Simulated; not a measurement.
# Cu4Rb4O4, PBE: a self-consistent calculation at fixed positions

Program: an electronic-structure code (development build), plane waves with its own PAW datasets. The cell is strained, with displaced atoms. It was generated, and needn't be a real material.

## Input

Lengths are in Å, energies in eV and positions fractional. Keys for the starting density, mixing and convergence are left out.

```yaml
crystal:
  lattice:
    - [0.001214, -0.000407, 5.928835]
    - [4.853451, -4.862646, 2.965748]
    - [4.864979, 4.875387, -2.963755]
  atoms:
    - { symbol: Cu, position: [0.12951, 0.019102, 0.266858] }
    - { symbol: Cu, position: [0.138804, 0.755818, 0.021116] }
    - { symbol: Cu, position: [0.914248, 0.004688, 0.727199] }
    - { symbol: Cu, position: [0.865765, 0.262836, 0.989024] }
    - { symbol: Rb, position: [0.241867, 0.311637, 0.692668] }
    - { symbol: Rb, position: [0.489524, 0.301322, 0.259975] }
    - { symbol: Rb, position: [0.818077, 0.690676, 0.321095] }
    - { symbol: Rb, position: [0.506117, 0.688154, 0.703467] }
    - { symbol: O, position: [0.044852, 0.256687, 0.26829] }
    - { symbol: O, position: [0.263997, 0.740354, 0.279981] }
    - { symbol: O, position: [0.008729, 0.73269, 0.715019] }
    - { symbol: O, position: [0.774779, 0.237088, 0.732544] }
kpoints:
  mp_grid: { grid: [4, 3, 3], shift: [0.0, 0.5, 0.5] }
magnetization:
  spin_polarized: false
scf:
  occupations: { method: fermi_dirac }
  lower_state_search: "off"
hamiltonian:
  pseudopotentials: { kind: paw }
  xc: pbe
basis:
  ecutwfc: 420
```

## Result

- Free energy: -41839.6964 eV per cell, -3486.6414 eV per atom (its zero depends on the PAW datasets)
- Energy extrapolated to zero smearing: -41839.6952 eV per cell
- Valence electrons: 136
- k-points at the start of the run: 19
- Spin: not polarised

Electrons near each atom are the smooth valence density's integral over a sphere (radii in Å: Cu 1.40, Rb 1.40, O 0.95). The spheres may overlap, only waves up to 11 Å⁻¹ are summed, and the values aren't ionic charges.

| Atom | Electrons |
|---|---|
| Cu 1 | 19.59 |
| Cu 2 | 18.84 |
| Cu 3 | 19.79 |
| Cu 4 | 19.07 |
| Rb 5 | 7.47 |
| Rb 6 | 7.46 |
| Rb 7 | 7.49 |
| Rb 8 | 7.46 |
| O 9 | 5.74 |
| O 10 | 5.63 |
| O 11 | 5.57 |
| O 12 | 5.83 |

Long-wave Fourier components of the smooth valence density, as the integral over the cell of the density times exp(-iG·r), in electrons:

| h k l | d, Å | Re | Im |
|---|---|---|---|
| 0 0 1 | 6.888 | 19.0 | -1.29 |
| 0 1 0 | 6.870 | 23.3 | -2.67 |
| 1 1 -1 | 5.064 | 44.5 | -7.53 |
| 1 0 0 | 5.064 | 50.2 | -6.66 |
| 1 1 0 | 5.062 | 50.8 | -4.83 |
| 1 0 -1 | 5.060 | 43.1 | -1.59 |
| 0 1 -1 | 4.869 | -3.27 | -2.42 |
| 0 1 1 | 4.859 | -1.10 | -2.79 |
| 1 0 1 | 3.511 | -7.68 | 2.05 |
| 1 1 -2 | 3.511 | -12.8 | 5.98 |
| 1 1 1 | 3.509 | 2.91 | 3.52 |
| 1 0 -2 | 3.508 | -1.44 | 6.37 |
| 1 2 -1 | 3.507 | -5.77 | -4.77 |
| 1 -1 0 | 3.506 | 3.70 | -2.39 |

This state isn't known to be the ground state.
